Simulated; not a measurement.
# V2F6, PBE with spin-orbit coupling: a self-consistent calculation at fixed positions

Program: an electronic-structure code (development build), plane waves with its own PAW datasets. The cell is a known structure type with other elements put in, at an estimated volume. It was generated, and needn't be a real material.

## Input

Lengths are in Å, energies in eV and positions fractional. Keys for the starting density, mixing and convergence are left out.

```yaml
crystal:
  lattice:
    - [0.0, -2.826589, 4.150909]
    - [2.306028, -1.634566, -4.150909]
    - [3.162174, 1.634566, 4.150909]
  atoms:
    - { symbol: V, position: [0.0, 0.0, 0.0], spin: 2, spin_axis: [0.57828, 0.29892, 0.7591] }
    - { symbol: V, position: [0.5, 0.5, 0.5], spin: 2, spin_axis: [0.57828, 0.29892, 0.7591] }
    - { symbol: F, position: [0.4, 0.9, 0.75] }
    - { symbol: F, position: [0.1, 0.25, 0.75] }
    - { symbol: F, position: [0.75, 0.6, 0.75] }
    - { symbol: F, position: [0.6, 0.1, 0.25] }
    - { symbol: F, position: [0.9, 0.75, 0.25] }
    - { symbol: F, position: [0.25, 0.4, 0.25] }
kpoints:
  mp_grid: { grid: [4, 4, 4], shift: [0.0, 0.0, 0.5] }
magnetization:
  noncollinear: true
  spin_orbit: true
scf:
  occupations: { method: fermi_dirac, width: 0.019 }
hamiltonian:
  pseudopotentials: { kind: paw_fr }
  xc: pbe
basis:
  ecutwfc: 420
```

## Result

- Free energy: -10681.1989 eV per cell, -1335.1499 eV per atom (its zero depends on the PAW datasets)
- Energy extrapolated to zero smearing: -10681.1956 eV per cell
- Valence electrons: 68
- k-points at the start of the run: 20
- Spin: spinor wavefunctions
- Total spin moment of the cell: about (3.3, 1.7, 1.4) μB

Electrons near each atom are the smooth valence density's integral over a sphere (radii in Å: V 1.40, F 0.96). The spheres may overlap, only waves up to 11 Å⁻¹ are summed, and the values aren't ionic charges. The spin moments are the program's own, under a smooth weight round each atom that overlaps its neighbours', so an atom can show some of a neighbour's spin and they needn't add up to the total.

| Atom | Electrons | Spin moment (x, y, z), μB |
|---|---|---|
| V 1 | 12.39 | 1.45, 0.75, 0.60 |
| V 2 | 12.39 | 1.45, 0.75, 0.60 |
| F 3 | 6.70 | 0.13, 0.07, 0.06 |
| F 4 | 6.70 | 0.14, 0.07, 0.06 |
| F 5 | 6.70 | 0.13, 0.07, 0.06 |
| F 6 | 6.70 | 0.13, 0.07, 0.06 |
| F 7 | 6.70 | 0.14, 0.07, 0.06 |
| F 8 | 6.70 | 0.13, 0.07, 0.06 |

Long-wave Fourier components of the smooth valence density, as its integral over the cell times exp(-iG·r), in electrons:

| h k l | d, Å | Re | Im |
|---|---|---|---|
| 1 -1 0 | 3.687 | 20.5 | 0.00 |
| 0 1 -1 | 3.687 | 20.5 | 0.00 |
| 1 0 1 | 3.687 | 20.5 | 0.00 |
| 0 1 1 | 2.716 | 13.4 | 0.00 |
| 1 0 -1 | 2.716 | 13.4 | 0.00 |
| 1 -1 2 | 2.716 | 13.4 | 0.00 |
| 1 1 0 | 2.511 | -0.14 | 0.00 |
| 1 -2 1 | 2.511 | -0.14 | 0.00 |
| 2 -1 1 | 2.511 | -0.14 | 0.00 |
| 0 0 2 | 2.318 | -14.1 | 0.00 |
| 1 1 1 | 2.208 | 22.6 | 0.00 |
| 1 1 -1 | 2.208 | -22.6 | 0.00 |
| 1 -2 0 | 2.208 | -22.6 | 0.00 |
| 2 -1 0 | 2.208 | 22.6 | 0.00 |

This state isn't known to be the ground state.
